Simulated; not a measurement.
# Ir3Zr3Ge3, PBE0: a self-consistent calculation at fixed positions

Program: an electronic-structure code (development build), plane waves with its own PAW datasets. The cell is a known structure type with other elements put in, at an estimated volume. It was generated, and needn't be a real material.

## Input

Lengths are in Å, energies in eV and positions fractional. Keys for the starting density, mixing and convergence are left out.

```yaml
crystal:
  lattice:
    - [6.981815, 0.0, 0.0]
    - [-3.490908, 6.046433, 0.0]
    - [0.0, 0.0, 3.491861]
  atoms:
    - { symbol: Ir, position: [0.0, 0.0, 0.5] }
    - { symbol: Zr, position: [0.602, 0.0, 0.5] }
    - { symbol: Zr, position: [0.398, 0.398, 0.5] }
    - { symbol: Zr, position: [0.0, 0.602, 0.5] }
    - { symbol: Ge, position: [0.265, 0.0, 0.0] }
    - { symbol: Ge, position: [0.735, 0.735, 0.0] }
    - { symbol: Ge, position: [0.0, 0.265, 0.0] }
    - { symbol: Ir, position: [0.3333, 0.6667, 0.0] }
    - { symbol: Ir, position: [0.6667, 0.3333, 0.0] }
kpoints:
  mp_grid: { grid: [2, 2, 4], shift: [0, 0, 0] }
magnetization:
  spin_polarized: false
scf:
  occupations: { method: fermi_dirac }
hamiltonian:
  pseudopotentials: { kind: paw }
  xc: pbe0
basis:
  ecutwfc: 420
```

## Result

The hybrid ran on the mesh above. Its free energy and density were then corrected to a 3×3×5 mesh, by adding the change that a PBE run showed between the two meshes.

- Free energy: -61256.5107 eV per cell, -6806.2790 eV per atom (its zero depends on the PAW datasets)
- Valence electrons: 129
- k-points at the start of the run: 9
- Spin: not polarised

Electrons near each atom are the smooth valence density's integral over a sphere (radii in Å: Ir 1.40, Zr 1.40, Ge 1.40). The spheres may overlap, only waves up to 11 Å⁻¹ are summed, and the values aren't ionic charges.

| Atom | Electrons |
|---|---|
| Ir 1 | 16.47 |
| Zr 2 | 10.10 |
| Zr 3 | 10.10 |
| Zr 4 | 10.10 |
| Ge 5 | 13.37 |
| Ge 6 | 13.37 |
| Ge 7 | 13.37 |
| Ir 8 | 16.36 |
| Ir 9 | 16.36 |

Long-wave Fourier components of the smooth valence density, as the integral over the cell of the density times exp(-iG·r), in electrons:

| h k l | d, Å | Re | Im |
|---|---|---|---|
| 0 1 0 | 6.046 | 4.25 | 0.00 |
| 1 0 0 | 6.046 | 4.25 | 0.00 |
| 1 -1 0 | 6.046 | 4.23 | 0.00 |
| 0 0 1 | 3.492 | 22.1 | 0.00 |
| 1 1 0 | 3.491 | 13.0 | -7.90 |
| 2 -1 0 | 3.491 | 13.0 | 7.90 |
| 1 -2 0 | 3.491 | 13.0 | -7.90 |
| 0 1 1 | 3.024 | -8.72 | 0.00 |
| 0 1 -1 | 3.024 | -8.72 | 0.00 |
| 1 0 1 | 3.024 | -8.72 | 0.00 |
| 1 0 -1 | 3.024 | -8.72 | 0.00 |
| 1 -1 1 | 3.024 | -8.74 | 0.00 |
| 1 -1 -1 | 3.024 | -8.74 | 0.00 |
| 0 2 0 | 3.023 | -0.14 | 0.00 |

This state isn't known to be the ground state.
